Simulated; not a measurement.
# Sr8Bi4, r2SCAN: a self-consistent calculation at fixed positions

Program: an electronic-structure code (development build), plane waves with its own PAW datasets. The cell is a slab in vacuum. It was generated, and needn't be a real material.

## Input

Lengths are in Å, energies in eV and positions fractional. Keys for the starting density, mixing and convergence are left out.

```yaml
crystal:
  lattice:
    - [5.121018, 0.0, 0.0]
    - [2.18245, 9.498731, 0.0]
    - [0.0, 0.0, 25.65895711]
  atoms:
    - { symbol: Sr, position: [0.920459, 0.064276, 0.45381061] }
    - { symbol: Sr, position: [0.783421, 0.195529, 0.638995] }
    - { symbol: Sr, position: [0.474296, 0.021407, 0.36282598] }
    - { symbol: Sr, position: [0.374633, 0.133269, 0.54489467] }
    - { symbol: Sr, position: [0.252038, 0.415124, 0.42254974] }
    - { symbol: Sr, position: [0.156407, 0.487855, 0.60811985] }
    - { symbol: Sr, position: [0.574912, 0.76645, 0.48250747] }
    - { symbol: Sr, position: [0.463092, 0.854695, 0.66873167] }
    - { symbol: Bi, position: [0.115871, 0.75345, 0.38780015] }
    - { symbol: Bi, position: [0.006391, 0.862865, 0.56988154] }
    - { symbol: Bi, position: [0.864947, 0.28382, 0.33126834] }
    - { symbol: Bi, position: [0.755586, 0.392392, 0.52090799] }
kpoints:
  mp_grid: { grid: [4, 2, 1], shift: [0.0, 0.0, 0.0] }
magnetization:
  spin_polarized: false
scf:
  occupations: { method: cold, width: 0.0406 }
  lower_state_search: "off"
hamiltonian:
  pseudopotentials: { kind: paw }
  xc: r2scan
efield:
  axis: 3
  dipole_correction: true
basis:
  ecutwfc: 500
```

## Result

- Free energy: -78089.9733 eV per cell, -6507.4978 eV per atom (its zero depends on the PAW datasets)
- Energy extrapolated to zero smearing: -78089.9728 eV per cell
- Valence electrons: 140
- k-points at the start of the run: 6
- Spin: not polarised

Electrons near each atom are the smooth valence density's integral over a sphere (radii in Å: Sr 1.40, Bi 1.40). The spheres may overlap, only waves up to 11 Å⁻¹ are summed, and the values aren't ionic charges.

| Atom | Electrons |
|---|---|
| Sr 1 | 8.07 |
| Sr 2 | 7.99 |
| Sr 3 | 7.98 |
| Sr 4 | 8.06 |
| Sr 5 | 7.96 |
| Sr 6 | 7.96 |
| Sr 7 | 7.99 |
| Sr 8 | 7.92 |
| Bi 9 | 12.92 |
| Bi 10 | 12.96 |
| Bi 11 | 12.80 |
| Bi 12 | 12.98 |

Long-wave Fourier components of the smooth valence density, as the integral over the cell of the density times exp(-iG·r), in electrons:

| h k l | d, Å | Re | Im |
|---|---|---|---|
| 0 0 1 | 25.659 | -109 | -5.33 |
| 0 0 2 | 12.829 | 42.3 | 4.54 |
| 0 1 0 | 9.499 | 11.3 | -6.97 |
| 0 1 1 | 8.908 | -14.0 | 5.64 |
| 0 1 -1 | 8.908 | -0.81 | 0.83 |
| 0 0 3 | 8.553 | 11.7 | 2.93 |
| 0 1 2 | 7.634 | 1.15 | 1.68 |
| 0 1 -2 | 7.634 | -2.92 | 4.61 |
| 0 0 4 | 6.415 | -24.7 | -11.4 |
| 0 1 3 | 6.356 | 16.3 | -4.75 |
| 0 1 -3 | 6.356 | -3.18 | -2.16 |
| 0 1 4 | 5.316 | -20.1 | -3.13 |
| 0 1 -4 | 5.316 | 8.52 | -5.98 |
| 0 0 5 | 5.132 | 7.98 | 14.7 |

This state isn't known to be the ground state.
